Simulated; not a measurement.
# Gd4Mo4C6, PBE: a self-consistent calculation at fixed positions

Program: an electronic-structure code (development build), plane waves with its own PAW datasets. The cell is strained, with displaced atoms. It was generated, and needn't be a real material.

## Input

Lengths are in Å, energies in eV and positions fractional. Keys for the starting density, mixing and convergence are left out.

```yaml
crystal:
  lattice:
    - [3.667237, 1.536165, 5.344145]
    - [5.902447, -1.680631, 0.058661]
    - [2.307752, 3.762192, -5.600439]
  atoms:
    - { symbol: Gd, position: [0.290562, 0.495304, 0.11065] }
    - { symbol: Gd, position: [0.787341, 0.998084, 0.605956] }
    - { symbol: Gd, position: [0.2217, 0.995204, 0.398615] }
    - { symbol: Gd, position: [0.712647, 0.504583, 0.890606] }
    - { symbol: Mo, position: [0.23545, 0.075862, 0.915818] }
    - { symbol: Mo, position: [0.742109, 0.581346, 0.412057] }
    - { symbol: Mo, position: [0.251223, 0.427843, 0.581583] }
    - { symbol: Mo, position: [0.756424, 0.920684, 0.081201] }
    - { symbol: C, position: [0.48053, 0.01106, 0.755823] }
    - { symbol: C, position: [0.994827, 0.515962, 0.259239] }
    - { symbol: C, position: [0.017677, 0.485803, 0.74384] }
    - { symbol: C, position: [0.50725, 0.990903, 0.236571] }
    - { symbol: C, position: [0.997071, 0.002771, 0.00378] }
    - { symbol: C, position: [0.500574, 0.494111, 0.499827] }
kpoints:
  mp_grid: { grid: [4, 4, 3], shift: [0.5, 0.0, 0.0] }
magnetization:
  spin_polarized: false
scf:
  occupations: { method: fermi_dirac }
  lower_state_search: "off"
hamiltonian:
  pseudopotentials: { kind: paw }
  xc: pbe
basis:
  ecutwfc: 420
```

## Result

- Free energy: -58633.4927 eV per cell, -4188.1066 eV per atom (its zero depends on the PAW datasets)
- Energy extrapolated to zero smearing: -58631.9267 eV per cell
- Valence electrons: 152
- k-points at the start of the run: 24
- Spin: not polarised

Electrons near each atom are the smooth valence density's integral over a sphere (radii in Å: Gd 1.40, Mo 1.40, C 1.06). The spheres may overlap, only waves up to 11 Å⁻¹ are summed, and the values aren't ionic charges.

| Atom | Electrons |
|---|---|
| Gd 1 | 15.92 |
| Gd 2 | 15.90 |
| Gd 3 | 15.91 |
| Gd 4 | 15.91 |
| Mo 5 | 12.88 |
| Mo 6 | 12.84 |
| Mo 7 | 12.90 |
| Mo 8 | 12.89 |
| C 9 | 3.79 |
| C 10 | 3.83 |
| C 11 | 3.81 |
| C 12 | 3.82 |
| C 13 | 3.77 |
| C 14 | 3.74 |

Long-wave Fourier components of the smooth valence density, as its integral over the cell times exp(-iG·r), in electrons:

| h k l | d, Å | Re | Im |
|---|---|---|---|
| 0 0 1 | 6.226 | -0.53 | -0.03 |
| 1 1 0 | 5.456 | -13.7 | -0.17 |
| 1 0 -1 | 5.418 | 9.85 | -0.29 |
| 1 0 0 | 5.187 | -0.26 | -0.52 |
| 0 1 0 | 4.999 | -0.03 | 1.20 |
| 0 1 1 | 4.915 | 7.14 | 0.17 |
| 1 1 -1 | 4.268 | -0.78 | -0.80 |
| 1 1 1 | 3.956 | 1.22 | 0.01 |
| 1 0 -2 | 3.480 | 0.99 | -0.20 |
| 0 1 -1 | 3.329 | -12.2 | -1.05 |
| 1 0 1 | 3.299 | -11.5 | 1.68 |
| 1 -1 -1 | 3.275 | 1.72 | -0.04 |
| 2 1 -1 | 3.263 | 30.2 | -1.12 |
| 0 1 2 | 3.255 | 1.18 | -0.37 |

This state isn't known to be the ground state.
